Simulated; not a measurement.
# ZrK2B2O6, r2SCAN: a self-consistent calculation at fixed positions

Program: an electronic-structure code (development build), plane waves with its own PAW datasets. The cell is strained, with displaced atoms. It was generated, and needn't be a real material.

## Input

Lengths are in Å, energies in eV and positions fractional. Keys for the starting density, mixing and convergence are left out.

```yaml
crystal:
  lattice:
    - [2.60976, 4.498552, 0.107457]
    - [-2.663693, 4.52969, 0.023761]
    - [0.110487, -2.925677, 5.62329]
  atoms:
    - { symbol: Zr, position: [0.012705, 0.00135, 0.00847] }
    - { symbol: K, position: [0.211212, 0.227807, 0.623897] }
    - { symbol: K, position: [0.798783, 0.795564, 0.360509] }
    - { symbol: B, position: [0.38697, 0.426897, 0.201928] }
    - { symbol: B, position: [0.60196, 0.591251, 0.783647] }
    - { symbol: O, position: [0.23964, 0.265317, 0.198868] }
    - { symbol: O, position: [0.692715, 0.273598, 0.211997] }
    - { symbol: O, position: [0.243921, 0.71604, 0.206564] }
    - { symbol: O, position: [0.271028, 0.767781, 0.789273] }
    - { symbol: O, position: [0.746466, 0.762567, 0.795746] }
    - { symbol: O, position: [0.754574, 0.29442, 0.79018] }
kpoints:
  mp_grid: { grid: [4, 4, 3], shift: [0.0, 0.0, 0.5] }
magnetization:
  spin_polarized: false
scf:
  occupations: { method: fermi_dirac }
  lower_state_search: "off"
hamiltonian:
  pseudopotentials: { kind: paw }
  xc: r2scan
basis:
  ecutwfc: 500
```

## Result

- Free energy: -11019.3577 eV per cell, -1001.7598 eV per atom (its zero depends on the PAW datasets)
- Energy extrapolated to zero smearing: -11019.3577 eV per cell
- Valence electrons: 72
- k-points at the start of the run: 26
- Spin: not polarised

Electrons near each atom are the smooth valence density's integral over a sphere (radii in Å: Zr 1.40, K 1.40, B 1.15, O 0.95). The spheres may overlap, only waves up to 11 Å⁻¹ are summed, and the values aren't ionic charges.

| Atom | Electrons |
|---|---|
| Zr 1 | 10.81 |
| K 2 | 7.89 |
| K 3 | 7.90 |
| B 4 | 5.55 |
| B 5 | 4.78 |
| O 6 | 5.97 |
| O 7 | 5.95 |
| O 8 | 6.04 |
| O 9 | 5.91 |
| O 10 | 5.92 |
| O 11 | 5.94 |

Long-wave Fourier components of the smooth valence density, as the integral over the cell of the density times exp(-iG·r), in electrons:

| h k l | d, Å | Re | Im |
|---|---|---|---|
| 0 0 1 | 5.663 | 9.55 | -0.84 |
| 1 0 0 | 4.421 | 6.89 | -1.08 |
| 0 1 0 | 4.405 | 4.87 | -0.02 |
| 1 1 -1 | 4.330 | 5.35 | -0.40 |
| 0 1 -1 | 4.051 | 7.26 | -0.31 |
| 1 1 0 | 4.035 | 7.58 | 0.48 |
| 1 0 -1 | 3.926 | 7.53 | -0.37 |
| 1 0 1 | 3.166 | 0.05 | -0.63 |
| 0 1 1 | 3.093 | 0.58 | 1.19 |
| 1 1 -2 | 3.048 | -0.67 | -0.91 |
| 0 0 2 | 2.832 | -19.9 | -1.19 |
| 1 1 1 | 2.754 | 21.7 | -1.33 |
| 0 1 -2 | 2.745 | 22.7 | -2.23 |
| 1 0 -2 | 2.663 | 21.9 | -1.29 |

This state isn't known to be the ground state.
